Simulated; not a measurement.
# NbRb2Cl6, r2SCAN: a self-consistent calculation at fixed positions

Program: an electronic-structure code (development build), plane waves with its own PAW datasets. The cell is a known structure type with other elements put in, at an estimated volume. It was generated, and needn't be a real material.

## Input

Lengths are in Å, energies in eV and positions fractional. Keys for the starting density, mixing and convergence are left out.

```yaml
crystal:
  lattice:
    - [0.0, 5.076703, 5.076703]
    - [5.076703, 0.0, 5.076703]
    - [5.076703, 5.076703, 0.0]
  atoms:
    - { symbol: Nb, position: [0.0, 0.0, 0.0] }
    - { symbol: Rb, position: [0.25, 0.25, 0.25] }
    - { symbol: Rb, position: [0.75, 0.75, 0.75] }
    - { symbol: Cl, position: [0.76, 0.24, 0.24] }
    - { symbol: Cl, position: [0.24, 0.76, 0.24] }
    - { symbol: Cl, position: [0.24, 0.76, 0.76] }
    - { symbol: Cl, position: [0.76, 0.24, 0.76] }
    - { symbol: Cl, position: [0.24, 0.24, 0.76] }
    - { symbol: Cl, position: [0.76, 0.76, 0.24] }
kpoints:
  mp_grid: { grid: [3, 3, 3], shift: [0.0, 0.0, 0.0] }
magnetization:
  spin_polarized: true
  magnetic_field: 115.95
scf:
  occupations: { method: cold, width: 0.0574 }
hamiltonian:
  pseudopotentials: { kind: paw }
  xc: r2scan
basis:
  ecutwfc: 500
```

## Result

- Free energy: -17638.1935 eV per cell, -1959.7993 eV per atom (its zero depends on the PAW datasets)
- Energy extrapolated to zero smearing: -17638.1935 eV per cell
- Valence electrons: 73
- k-points at the start of the run: 14 (the crystal's symmetry wasn't imposed)
- Spin: collinear
- Total spin moment of the cell: about 1.0 μB

Electrons near each atom are the smooth valence density's integral over a sphere (radii in Å: Nb 1.40, Rb 1.40, Cl 1.28). The spheres may overlap, only waves up to 11 Å⁻¹ are summed, and the values aren't ionic charges. The spin moments are the program's own, from other spheres that don't overlap.

| Atom | Electrons | Spin moment, μB |
|---|---|---|
| Nb 1 | 11.17 | 0.65 |
| Rb 2 | 7.44 | 0.00 |
| Rb 3 | 7.44 | 0.00 |
| Cl 4 | 6.25 | 0.01 |
| Cl 5 | 6.25 | 0.01 |
| Cl 6 | 6.25 | 0.01 |
| Cl 7 | 6.25 | 0.01 |
| Cl 8 | 6.25 | 0.01 |
| Cl 9 | 6.25 | 0.01 |

Long-wave Fourier components of the smooth valence density, as its integral over the cell times exp(-iG·r), in electrons:

| h k l | d, Å | Re | Im |
|---|---|---|---|
| 0 1 0 | 5.862 | 12.7 | 0.00 |
| 1 0 0 | 5.862 | 12.7 | 0.00 |
| 1 1 1 | 5.862 | 12.7 | 0.00 |
| 0 0 1 | 5.862 | 12.7 | 0.00 |
| 0 1 1 | 5.077 | 8.01 | 0.00 |
| 1 0 1 | 5.077 | 8.01 | 0.00 |
| 1 1 0 | 5.077 | 8.01 | 0.00 |
| 1 -1 0 | 3.590 | 9.28 | 0.00 |
| 0 1 -1 | 3.590 | 9.28 | 0.00 |
| 1 0 -1 | 3.590 | 9.42 | 0.00 |
| 1 1 2 | 3.590 | 9.42 | 0.00 |
| 1 2 1 | 3.590 | 9.28 | 0.00 |
| 2 1 1 | 3.590 | 9.42 | 0.00 |
| 0 2 1 | 3.061 | 6.22 | 0.00 |

This state isn't known to be the ground state.
